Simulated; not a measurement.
# La2Zn2GaC, PBE with spin-orbit coupling: a self-consistent calculation at fixed positions

Program: an electronic-structure code (development build), plane waves with its own PAW datasets. The cell is a known structure type with other elements put in, at an estimated volume. It was generated, and needn't be a real material.

## Input

Lengths are in Å, energies in eV and positions fractional. Keys for the starting density, mixing and convergence are left out.

```yaml
crystal:
  lattice:
    - [-2.176647, 3.181709, 4.729307]
    - [4.353293, 0.0, 0.0]
    - [2.176647, 3.181709, -4.729307]
  atoms:
    - { symbol: La, position: [0.18923, 0.68923, 0.81077] }
    - { symbol: La, position: [0.81077, 0.31077, 0.18923] }
    - { symbol: Zn, position: [0.29332, 0.0, 0.29332] }
    - { symbol: Zn, position: [0.70668, 0.0, 0.70668] }
    - { symbol: Ga, position: [0.5, 0.5, 0.5] }
    - { symbol: C, position: [0.0, 0.0, 0.0] }
kpoints:
  mp_grid: { grid: [4, 5, 4], shift: [0.5, 0.5, 0.5] }
magnetization:
  noncollinear: true
  spin_orbit: true
scf:
  occupations: { method: cold, width: 0.0114 }
hamiltonian:
  pseudopotentials: { kind: paw_fr }
  xc: pbe
basis:
  ecutwfc: 420
```

## Result

- Free energy: -23183.7568 eV per cell, -3863.9595 eV per atom (its zero depends on the PAW datasets)
- Energy extrapolated to zero smearing: -23183.7566 eV per cell
- Valence electrons: 63
- k-points at the start of the run: 26
- Spin: spinor wavefunctions, with every site's spin moment under 0.01 μB

Electrons near each atom are the smooth valence density's integral over a sphere (radii in Å: La 1.40, Zn 1.40, Ga 1.40, C 1.06). The spheres may overlap, only waves up to 11 Å⁻¹ are summed, and the values aren't ionic charges.

| Atom | Electrons |
|---|---|
| La 1 | 8.18 |
| La 2 | 8.18 |
| Zn 3 | 11.75 |
| Zn 4 | 11.75 |
| Ga 5 | 12.09 |
| C 6 | 3.75 |

Long-wave Fourier components of the smooth valence density, as its integral over the cell times exp(-iG·r), in electrons:

| h k l | d, Å | Re | Im |
|---|---|---|---|
| 0 0 1 | 5.280 | -7.91 | 0.00 |
| 1 0 0 | 5.280 | -7.91 | 0.00 |
| 1 0 -1 | 4.729 | 24.8 | 0.00 |
| 0 1 0 | 3.955 | 7.48 | 0.00 |
| 1 -1 -1 | 3.955 | 7.47 | 0.00 |
| 0 1 1 | 3.593 | -2.51 | 0.00 |
| 1 -1 0 | 3.593 | -2.51 | 0.00 |
| 1 0 1 | 3.182 | 5.94 | 0.00 |
| 0 1 -1 | 2.861 | 12.0 | 0.00 |
| 1 1 0 | 2.861 | 12.0 | 0.00 |
| 1 -1 -2 | 2.861 | 12.0 | 0.00 |
| 2 -1 -1 | 2.861 | 12.0 | 0.00 |
| 1 0 -2 | 2.825 | -17.4 | 0.00 |
| 2 0 -1 | 2.825 | -17.4 | 0.00 |

This state isn't known to be the ground state.
